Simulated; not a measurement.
# Be4C2, r2SCAN: a self-consistent calculation at fixed positions

Program: an electronic-structure code (development build), plane waves with its own PAW datasets. The cell is strained, with displaced atoms. It was generated, and needn't be a real material.

## Input

Lengths are in Å, energies in eV and positions fractional. Keys for the starting density, mixing and convergence are left out.

```yaml
crystal:
  lattice:
    - [-2.175439, 0.003074, 2.180063]
    - [2.176387, -0.002453, 2.18101]
    - [-0.005527, 4.350572, 0.000621]
  atoms:
    - { symbol: Be, position: [0.024706, 0.507513, 0.287502] }
    - { symbol: Be, position: [0.511001, 0.108787, 0.769364] }
    - { symbol: Be, position: [0.040811, 0.517061, 0.796678] }
    - { symbol: Be, position: [0.510528, 0.943019, 0.231485] }
    - { symbol: C, position: [0.084617, 0.974996, 0.991382] }
    - { symbol: C, position: [0.515365, 0.56941, 0.452596] }
kpoints:
  mp_grid: { grid: [6, 6, 4], shift: [0.0, 0.0, 0.0] }
magnetization:
  spin_polarized: false
scf:
  occupations: { method: fermi_dirac }
  lower_state_search: "off"
hamiltonian:
  pseudopotentials: { kind: paw }
  xc: r2scan
basis:
  ecutwfc: 500
```

## Result

- Free energy: -875.7965 eV per cell, -145.9661 eV per atom (its zero depends on the PAW datasets)
- Energy extrapolated to zero smearing: -875.7950 eV per cell
- Valence electrons: 16
- k-points at the start of the run: 76
- Spin: not polarised

Electrons near each atom are the smooth valence density's integral over a sphere (radii in Å: Be 1.31, C 1.06). The spheres may overlap, only waves up to 11 Å⁻¹ are summed, and the values aren't ionic charges.

| Atom | Electrons |
|---|---|
| Be 1 | 3.35 |
| Be 2 | 2.95 |
| Be 3 | 3.10 |
| Be 4 | 3.76 |
| C 5 | 4.29 |
| C 6 | 4.24 |

Long-wave Fourier components of the smooth valence density, as the integral over the cell of the density times exp(-iG·r), in electrons:

| h k l | d, Å | Re | Im |
|---|---|---|---|
| 0 0 1 | 4.351 | 0.43 | -0.85 |
| 0 1 0 | 3.081 | 0.05 | 1.50 |
| 1 0 0 | 3.080 | -0.39 | -1.32 |
| 0 1 -1 | 2.516 | 3.24 | -1.17 |
| 1 0 1 | 2.516 | 3.81 | -0.52 |
| 0 1 1 | 2.513 | 4.46 | 0.11 |
| 1 0 -1 | 2.511 | 3.46 | -2.03 |
| 1 1 0 | 2.180 | 2.14 | -1.27 |
| 1 -1 0 | 2.176 | 1.99 | -0.49 |
| 0 0 2 | 2.175 | 2.16 | 1.39 |
| 1 1 1 | 1.950 | -0.18 | -0.08 |
| 1 1 -1 | 1.949 | 0.39 | 0.37 |
| 1 -1 1 | 1.948 | 0.08 | -1.49 |
| 1 -1 -1 | 1.944 | -0.47 | -0.99 |

This state isn't known to be the ground state.
